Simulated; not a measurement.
# In2Ag2Se4, r2SCAN: a self-consistent calculation at fixed positions

Program: an electronic-structure code (development build), plane waves with its own PAW datasets. The cell matches entry 1542210 of the Crystallography Open Database, at 0.999 times its volume per atom.

## Input

Lengths are in Å, energies in eV and positions fractional. Keys for the starting density, mixing and convergence are left out.

```yaml
crystal:
  lattice:
    - [0.0, 6.088513, 0.0]
    - [6.088513, 0.0, 0.0]
    - [3.044256, 3.044256, -5.833575]
  atoms:
    - { symbol: In, position: [0.5, 0.5, 0.0] }
    - { symbol: In, position: [0.25, 0.75, 0.5] }
    - { symbol: Ag, position: [0.0, 0.0, 0.0] }
    - { symbol: Ag, position: [0.75, 0.25, 0.5] }
    - { symbol: Se, position: [0.375, 0.375, 0.75] }
    - { symbol: Se, position: [0.625, 0.125, 0.25] }
    - { symbol: Se, position: [0.875, 0.875, 0.75] }
    - { symbol: Se, position: [0.125, 0.625, 0.25] }
kpoints:
  mp_grid: { grid: [4, 4, 3], shift: [0.5, 0.5, 0.0] }
magnetization:
  spin_polarized: false
scf:
  occupations: { method: fermi_dirac }
  lower_state_search: "off"
hamiltonian:
  pseudopotentials: { kind: paw }
  xc: r2scan
basis:
  ecutwfc: 500
```

## Result

- Free energy: -48348.2543 eV per cell, -6043.5318 eV per atom (its zero depends on the PAW datasets)
- Energy extrapolated to zero smearing: -48348.2541 eV per cell
- Valence electrons: 128
- k-points at the start of the run: 16
- Spin: not polarised

Electrons near each atom are the smooth valence density's integral over a sphere (radii in Å: In 1.40, Ag 1.40, Se 1.40). The spheres may overlap, only waves up to 11 Å⁻¹ are summed, and the values aren't ionic charges.

| Atom | Electrons |
|---|---|
| In 1 | 11.48 |
| In 2 | 11.48 |
| Ag 3 | 18.14 |
| Ag 4 | 18.14 |
| Se 5 | 15.14 |
| Se 6 | 15.14 |
| Se 7 | 15.14 |
| Se 8 | 15.14 |

Long-wave Fourier components of the smooth valence density, as its integral over the cell times exp(-iG·r), in electrons:

| h k l | d, Å | Re | Im |
|---|---|---|---|
| 0 1 0 | 5.398 | 5.99 | -5.99 |
| 0 1 1 | 5.398 | 5.99 | 5.99 |
| 1 0 0 | 5.398 | 5.99 | 5.99 |
| 1 0 1 | 5.398 | 5.99 | -5.99 |
| 1 1 0 | 3.464 | 44.5 | 47.5 |
| 1 -1 1 | 3.464 | 44.5 | 47.5 |
| 1 -1 -1 | 3.464 | 44.5 | -47.5 |
| 1 1 2 | 3.464 | 44.5 | -47.5 |
| 0 1 -1 | 3.277 | 5.44 | 5.44 |
| 1 0 -1 | 3.277 | 5.44 | -5.44 |
| 0 1 2 | 3.277 | 5.44 | -5.44 |
| 1 0 2 | 3.277 | 5.44 | 5.44 |
| 0 2 1 | 3.044 | -3.16 | 0.00 |
| 2 0 1 | 3.044 | -3.16 | 0.00 |

This state isn't known to be the ground state.
